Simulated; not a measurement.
# BeAl3O12La4, PBE +U: a self-consistent calculation at fixed positions

Program: an electronic-structure code (development build), plane waves with its own PAW datasets. The cell is a crystal's, with a point defect. It was generated, and needn't be a real material.

## Input

Lengths are in Å, energies in eV and positions fractional. Keys for the starting density, mixing and convergence are left out.

```yaml
crystal:
  lattice:
    - [3.83914283, 3.83914283, 0.0]
    - [-3.83914283, 3.83914283, 0.0]
    - [0.0, 0.0, 7.67828567]
  atoms:
    - { symbol: Be, position: [0.0, 0.0, 0.0] }
    - { symbol: Al, position: [0.0, 0.0, 0.5] }
    - { symbol: Al, position: [0.5, 0.5, 0.0] }
    - { symbol: Al, position: [0.5, 0.5, 0.5] }
    - { symbol: O, position: [0.266399985, 0.733600015, 0.0] }
    - { symbol: O, position: [0.25, 0.75, 0.5] }
    - { symbol: O, position: [0.733600015, 0.266399985, 0.0] }
    - { symbol: O, position: [0.75, 0.25, 0.5] }
    - { symbol: O, position: [0.266399985, 0.266399985, 0.0] }
    - { symbol: O, position: [0.25, 0.25, 0.5] }
    - { symbol: O, position: [0.733600015, 0.733600015, 0.0] }
    - { symbol: O, position: [0.75, 0.75, 0.5] }
    - { symbol: O, position: [0.0, 0.0, 0.266399985] }
    - { symbol: O, position: [0.0, 0.0, 0.733600015] }
    - { symbol: O, position: [0.5, 0.5, 0.25] }
    - { symbol: O, position: [0.5, 0.5, 0.75] }
    - { symbol: La, position: [0.5, 0.0, 0.25] }
    - { symbol: La, position: [0.5, 0.0, 0.75] }
    - { symbol: La, position: [0.0, 0.5, 0.25] }
    - { symbol: La, position: [0.0, 0.5, 0.75] }
kpoints:
  mp_grid: { grid: [4, 4, 3], shift: [0.5, 0.5, 0.5] }
magnetization:
  spin_polarized: true
  initial_magnetization: 1.0
scf:
  occupations: { method: fermi_dirac }
hamiltonian:
  pseudopotentials: { kind: paw }
  xc: pbe
  hubbard:
    projectors: all-electron-ortho-atomic
    sites: [{ species: O, l: p, u_eff: 8.1 }]
basis:
  ecutwfc: 420
```

## Result

- Free energy: -33508.5312 eV per cell, -1675.4266 eV per atom (its zero depends on the PAW datasets)
- Energy extrapolated to zero smearing: -33508.5309 eV per cell
- Valence electrons: 127
- k-points at the start of the run: 24 (the crystal's symmetry wasn't imposed)
- Spin: collinear
- Total spin moment of the cell: about 1.0 μB

Electrons near each atom are the smooth valence density's integral over a sphere (radii in Å: Be 1.31, Al 1.40, O 0.95, La 1.40). The spheres may overlap, only waves up to 11 Å⁻¹ are summed, and the values aren't ionic charges. The spin moments are the program's own, from other spheres that don't overlap.

| Atom | Electrons | Spin moment, μB |
|---|---|---|
| Be 1 | 1.75 | 0.00 |
| Al 2 | 4.26 | 0.00 |
| Al 3 | 4.85 | 0.00 |
| Al 4 | 3.70 | 0.00 |
| O 5 | 5.85 | 0.06 |
| O 6 | 5.89 | 0.00 |
| O 7 | 5.85 | 0.06 |
| O 8 | 5.89 | 0.00 |
| O 9 | 5.86 | 0.00 |
| O 10 | 5.88 | 0.01 |
| O 11 | 5.62 | 0.70 |
| O 12 | 5.89 | 0.00 |
| O 13 | 5.86 | 0.00 |
| O 14 | 5.86 | 0.00 |
| O 15 | 5.89 | 0.00 |
| O 16 | 5.89 | 0.00 |
| La 17 | 7.99 | 0.00 |
| La 18 | 7.99 | 0.00 |
| La 19 | 7.99 | 0.00 |
| La 20 | 7.99 | 0.00 |

Long-wave Fourier components of the smooth valence density, as its integral over the cell times exp(-iG·r), in electrons:

| h k l | d, Å | Re | Im |
|---|---|---|---|
| 0 0 1 | 7.678 | -2.12 | 0.00 |
| 0 1 0 | 5.429 | -2.80 | -0.30 |
| 1 0 0 | 5.429 | -2.80 | -0.30 |
| 0 1 1 | 4.433 | -3.71 | -0.37 |
| 0 1 -1 | 4.433 | -3.71 | -0.37 |
| 1 0 1 | 4.433 | -3.71 | -0.37 |
| 1 0 -1 | 4.433 | -3.71 | -0.37 |
| 0 0 2 | 3.839 | 2.10 | 0.00 |
| 1 1 0 | 3.839 | 2.85 | 0.03 |
| 1 -1 0 | 3.839 | 2.31 | 0.00 |
| 1 1 1 | 3.434 | -0.63 | 0.03 |
| 1 1 -1 | 3.434 | -0.63 | 0.03 |
| 1 -1 1 | 3.434 | -1.12 | 0.00 |
| 1 -1 -1 | 3.434 | -1.12 | 0.00 |

This state isn't known to be the ground state.
